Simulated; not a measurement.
# Ni4Sm2, r2SCAN: a self-consistent calculation at fixed positions

Program: an electronic-structure code (development build), plane waves with its own PAW datasets. The cell matches entry 1539318 of the Crystallography Open Database, at 1.024 times its volume per atom.

## Input

Lengths are in Å, energies in eV and positions fractional. Keys for the starting density, mixing and convergence are left out.

```yaml
crystal:
  lattice:
    - [0.0, 3.64207089, 3.64207089]
    - [3.64207089, 0.0, 3.64207089]
    - [3.64207089, 3.64207089, 0.0]
  atoms:
    - { symbol: Ni, position: [0.625, 0.625, 0.625], spin: 2.0 }
    - { symbol: Ni, position: [0.125, 0.625, 0.625], spin: 2.0 }
    - { symbol: Ni, position: [0.625, 0.625, 0.125], spin: 2.0 }
    - { symbol: Ni, position: [0.625, 0.125, 0.625], spin: 2.0 }
    - { symbol: Sm, position: [0.0, 0.0, 0.0], spin: 5.0 }
    - { symbol: Sm, position: [0.25, 0.25, 0.25], spin: 5.0 }
kpoints:
  mp_grid: { grid: [4, 4, 4], shift: [0.0, 0.0, 0.0] }
magnetization:
  spin_polarized: true
scf:
  occupations: { method: fermi_dirac, width: 0.1163 }
hamiltonian:
  pseudopotentials: { kind: paw }
  xc: r2scan
basis:
  ecutwfc: 500
```

## Result

- Free energy: -39899.0287 eV per cell, -6649.8381 eV per atom (its zero depends on the PAW datasets)
- Energy extrapolated to zero smearing: -39898.8618 eV per cell
- Valence electrons: 104
- k-points at the start of the run: 36 (the crystal's symmetry wasn't imposed)
- Spin: collinear
- Total spin moment of the cell: about 10.9 μB

Electrons near each atom are the smooth valence density's integral over a sphere (radii in Å: Ni 1.38, Sm 1.40). The spheres may overlap, only waves up to 11 Å⁻¹ are summed, and the values aren't ionic charges. The spin moments are the program's own, from other spheres that don't overlap.

| Atom | Electrons | Spin moment, μB |
|---|---|---|
| Ni 1 | 17.71 | -0.27 |
| Ni 2 | 17.70 | -0.29 |
| Ni 3 | 17.71 | -0.27 |
| Ni 4 | 17.70 | -0.29 |
| Sm 5 | 13.94 | 5.59 |
| Sm 6 | 13.94 | 5.59 |

Long-wave Fourier components of the smooth valence density, as its integral over the cell times exp(-iG·r), in electrons:

| h k l | d, Å | Re | Im |
|---|---|---|---|
| 0 0 1 | 4.205 | -10.6 | 10.6 |
| 0 1 0 | 4.205 | -10.6 | 10.6 |
| 1 0 0 | 4.205 | -10.6 | 10.6 |
| 1 1 1 | 4.205 | -10.6 | -10.6 |
| 0 1 -1 | 2.575 | 14.7 | 0.00 |
| 1 0 -1 | 2.575 | 14.7 | 0.00 |
| 1 1 2 | 2.575 | 14.7 | 0.00 |
| 1 -1 0 | 2.575 | 14.7 | 0.00 |
| 1 2 1 | 2.575 | 14.7 | 0.00 |
| 2 1 1 | 2.575 | 14.7 | 0.00 |
| 0 1 2 | 2.196 | 21.9 | 21.9 |
| 0 2 1 | 2.196 | 21.9 | 21.9 |
| 1 0 2 | 2.196 | 21.9 | 21.9 |
| 1 1 -1 | 2.196 | 22.0 | -22.0 |

This state isn't known to be the ground state. An open f shell has many self-consistent states, and a run often ends in a higher one.
